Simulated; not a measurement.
# Ti3PrB, PBE +U: a self-consistent calculation at fixed positions

Program: an electronic-structure code (development build), plane waves with its own PAW datasets. The cell is a known structure type with other elements put in, at an estimated volume. It was generated, and needn't be a real material.

## Input

Lengths are in Å, energies in eV and positions fractional. Keys for the starting density, mixing and convergence are left out.

```yaml
crystal:
  lattice:
    - [4.26302604, 0.0, 0.0]
    - [0.0, 4.26302604, 0.0]
    - [0.0, 0.0, 4.26302604]
  atoms:
    - { symbol: Ti, position: [0.0, 0.5, 0.5], spin: 1.0 }
    - { symbol: Ti, position: [0.5, 0.0, 0.5], spin: 1.0 }
    - { symbol: Ti, position: [0.5, 0.5, 0.0], spin: 1.0 }
    - { symbol: Pr, position: [0.0, 0.0, 0.0], spin: 2.0 }
    - { symbol: B, position: [0.5, 0.5, 0.5] }
kpoints:
  mp_grid: { grid: [4, 4, 4], shift: [0.0, 0.0, 0.0] }
magnetization:
  spin_polarized: true
scf:
  occupations: { method: fermi_dirac }
hamiltonian:
  pseudopotentials: { kind: paw }
  xc: pbe
  hubbard:
    projectors: all-electron-ortho-atomic
    sites:
      - { species: Pr, l: f, u_eff: 3.18 }
      - { species: Ti, l: d, u_eff: 4.97 }
basis:
  ecutwfc: 420
```

## Result

- Free energy: -14574.5237 eV per cell, -2914.9047 eV per atom (its zero depends on the PAW datasets)
- Energy extrapolated to zero smearing: -14574.4634 eV per cell
- Valence electrons: 52
- k-points at the start of the run: 36 (the crystal's symmetry wasn't imposed)
- Spin: collinear
- Total spin moment of the cell: about 3.7 μB

Electrons near each atom are the smooth valence density's integral over a sphere (radii in Å: Ti 1.40, Pr 1.40, B 1.15). The spheres may overlap, only waves up to 11 Å⁻¹ are summed, and the values aren't ionic charges. The spin moments are the program's own, from other spheres that don't overlap.

| Atom | Electrons | Spin moment, μB |
|---|---|---|
| Ti 1 | 11.26 | 1.08 |
| Ti 2 | 11.27 | -1.19 |
| Ti 3 | 11.24 | 1.04 |
| Pr 4 | 10.83 | 2.06 |
| B 5 | 3.38 | 0.01 |

Long-wave Fourier components of the smooth valence density, as its integral over the cell times exp(-iG·r), in electrons:

| h k l | d, Å | Re | Im |
|---|---|---|---|
| 0 0 1 | 4.263 | -2.97 | 0.00 |
| 0 1 0 | 4.263 | -2.99 | 0.00 |
| 1 0 0 | 4.263 | -2.97 | 0.00 |
| 0 1 1 | 3.014 | -0.12 | 0.00 |
| 0 1 -1 | 3.014 | -0.14 | 0.00 |
| 1 0 1 | 3.014 | -0.09 | 0.00 |
| 1 0 -1 | 3.014 | -0.09 | 0.00 |
| 1 1 0 | 3.014 | -0.16 | 0.00 |
| 1 -1 0 | 3.014 | -0.16 | 0.00 |
| 1 1 1 | 2.461 | 21.2 | 0.00 |
| 1 1 -1 | 2.461 | 21.2 | 0.00 |
| 1 -1 1 | 2.461 | 21.2 | 0.00 |
| 1 -1 -1 | 2.461 | 21.2 | 0.00 |
| 0 0 2 | 2.131 | 19.3 | 0.00 |

This state isn't known to be the ground state. An open f shell has many self-consistent states, and a run often ends in a higher one.
